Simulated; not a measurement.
# CmO2, a composed functional: a self-consistent calculation at fixed positions

Program: an electronic-structure code (development build), plane waves with its own PAW datasets. The cell is a known structure type with other elements put in, at an estimated volume. It was generated, and needn't be a real material.

## Input

Lengths are in Å, energies in eV and positions fractional. Keys for the starting density, mixing and convergence are left out.

```yaml
crystal:
  lattice:
    - [0.0, 2.649179, 2.649179]
    - [2.649179, 0.0, 2.649179]
    - [2.649179, 2.649179, 0.0]
  atoms:
    - { symbol: Cm, position: [0.0, 0.0, 0.0], spin: 7.0 }
    - { symbol: O, position: [0.25, 0.25, 0.25] }
    - { symbol: O, position: [0.75, 0.75, 0.75] }
kpoints:
  mp_grid: { grid: [4, 4, 4], shift: [0, 0, 0] }
magnetization:
  spin_polarized: true
scf:
  occupations: { method: gaussian, width: 0.1059 }
hamiltonian:
  pseudopotentials: { kind: paw }
  xc:
    exchange: hjs_pbesol
    correlation: pbesol
    exx: { coeff: 0.203, omega: 0.245 }
basis:
  ecutwfc: 420
```

## Result

The hybrid ran on the mesh above. Its free energy and density were then corrected to a 6×6×6 mesh, by adding the change that a PBEsol run showed between the two meshes.

- Free energy: -17160.9423 eV per cell, -5720.3141 eV per atom (its zero depends on the PAW datasets)
- Valence electrons: 30
- k-points at the start of the run: 8
- Spin: collinear
- Total spin moment of the cell: about 6.0 μB

Electrons near each atom are the smooth valence density's integral over a sphere (radii in Å: Cm 1.40, O 0.95). The spheres may overlap, only waves up to 11 Å⁻¹ are summed, and the values aren't ionic charges. The spin moments are the program's own, from other spheres that don't overlap.

| Atom | Electrons | Spin moment, μB |
|---|---|---|
| Cm 1 | 15.50 | 5.72 |
| O 2 | 5.75 | -0.09 |
| O 3 | 5.75 | -0.09 |

Long-wave Fourier components of the smooth valence density, as its integral over the cell times exp(-iG·r), in electrons:

| h k l | d, Å | Re | Im |
|---|---|---|---|
| 0 0 1 | 3.059 | 9.70 | 0.00 |
| 0 1 0 | 3.059 | 9.70 | 0.00 |
| 1 0 0 | 3.059 | 9.70 | 0.00 |
| 1 1 1 | 3.059 | 9.70 | 0.00 |
| 0 1 1 | 2.649 | -0.07 | 0.00 |
| 1 0 1 | 2.649 | -0.07 | 0.00 |
| 1 1 0 | 2.649 | -0.07 | 0.00 |
| 0 1 -1 | 1.873 | 10.2 | 0.00 |
| 1 0 -1 | 1.873 | 10.2 | 0.00 |
| 1 1 2 | 1.873 | 10.2 | 0.00 |
| 1 2 1 | 1.873 | 10.2 | 0.00 |
| 1 -1 0 | 1.873 | 10.2 | 0.00 |
| 2 1 1 | 1.873 | 10.2 | 0.00 |
| 0 1 2 | 1.597 | 3.20 | 0.00 |

This state isn't known to be the ground state. An open f shell has many self-consistent states, and a run often ends in a higher one.
